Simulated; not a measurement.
# Cl8Ge4, r2SCAN: a self-consistent calculation at fixed positions

Program: an electronic-structure code (development build), plane waves with its own PAW datasets. The cell is a slab in vacuum. It was generated, and needn't be a real material.

## Input

Lengths are in Å, energies in eV and positions fractional. Keys for the starting density, mixing and convergence are left out.

```yaml
crystal:
  lattice:
    - [9.004464, 0.0, 0.0]
    - [0.132565, -7.090616, 0.0]
    - [0.0, 0.0, 15.229171]
  atoms:
    - { symbol: Cl, position: [0.8684, 0.043504, 0.061615] }
    - { symbol: Cl, position: [0.157952, 0.011471, 0.214183] }
    - { symbol: Cl, position: [0.640178, 0.519724, 0.060712] }
    - { symbol: Cl, position: [0.32587, 0.473785, 0.228152] }
    - { symbol: Cl, position: [0.082343, 0.633656, 0.054662] }
    - { symbol: Cl, position: [0.927, 0.346383, 0.199581] }
    - { symbol: Cl, position: [0.418795, 0.113632, 0.063988] }
    - { symbol: Cl, position: [0.600079, 0.845029, 0.215371] }
    - { symbol: Ge, position: [0.074948, 0.228293, 0.073308] }
    - { symbol: Ge, position: [0.916944, 0.794245, 0.209935] }
    - { symbol: Ge, position: [0.430283, 0.742426, 0.06544] }
    - { symbol: Ge, position: [0.57632, 0.270382, 0.205644] }
kpoints:
  mp_grid: { grid: [2, 3, 1], shift: [0.0, 0.0, 0.0] }
magnetization:
  spin_polarized: false
scf:
  occupations: { method: methfessel_paxton, width: 0.0225 }
  lower_state_search: "off"
hamiltonian:
  pseudopotentials: { kind: paw }
  xc: r2scan
basis:
  ecutwfc: 500
```

## Result

- Free energy: -25885.6841 eV per cell, -2157.1403 eV per atom (its zero depends on the PAW datasets)
- Energy extrapolated to zero smearing: -25885.6841 eV per cell
- Valence electrons: 112
- k-points at the start of the run: 4
- Spin: not polarised

Electrons near each atom are the smooth valence density's integral over a sphere (radii in Å: Cl 1.28, Ge 1.40). The spheres may overlap, only waves up to 11 Å⁻¹ are summed, and the values aren't ionic charges.

| Atom | Electrons |
|---|---|
| Cl 1 | 6.21 |
| Cl 2 | 6.13 |
| Cl 3 | 6.16 |
| Cl 4 | 6.10 |
| Cl 5 | 6.12 |
| Cl 6 | 6.18 |
| Cl 7 | 6.14 |
| Cl 8 | 6.13 |
| Ge 9 | 12.46 |
| Ge 10 | 12.09 |
| Ge 11 | 12.23 |
| Ge 12 | 12.11 |

Long-wave Fourier components of the smooth valence density, as the integral over the cell of the density times exp(-iG·r), in electrons:

| h k l | d, Å | Re | Im |
|---|---|---|---|
| 0 0 1 | 15.229 | 63.4 | -74.6 |
| 1 0 0 | 9.003 | 1.05 | -0.26 |
| 1 0 1 | 7.750 | 4.47 | -5.10 |
| 1 0 -1 | 7.750 | -2.98 | -3.17 |
| 0 0 2 | 7.615 | -9.84 | -60.9 |
| 0 1 0 | 7.091 | 3.24 | -2.12 |
| 0 1 1 | 6.428 | -0.68 | -3.66 |
| 0 1 -1 | 6.428 | 4.18 | 1.62 |
| 1 0 2 | 5.814 | -1.21 | -12.0 |
| 1 0 -2 | 5.814 | -0.01 | -8.91 |
| 1 1 0 | 5.622 | 4.97 | -2.73 |
| 1 -1 0 | 5.521 | 8.17 | 3.94 |
| 1 1 1 | 5.274 | 9.21 | -14.7 |
| 1 1 -1 | 5.274 | -2.89 | -8.80 |

This state isn't known to be the ground state.
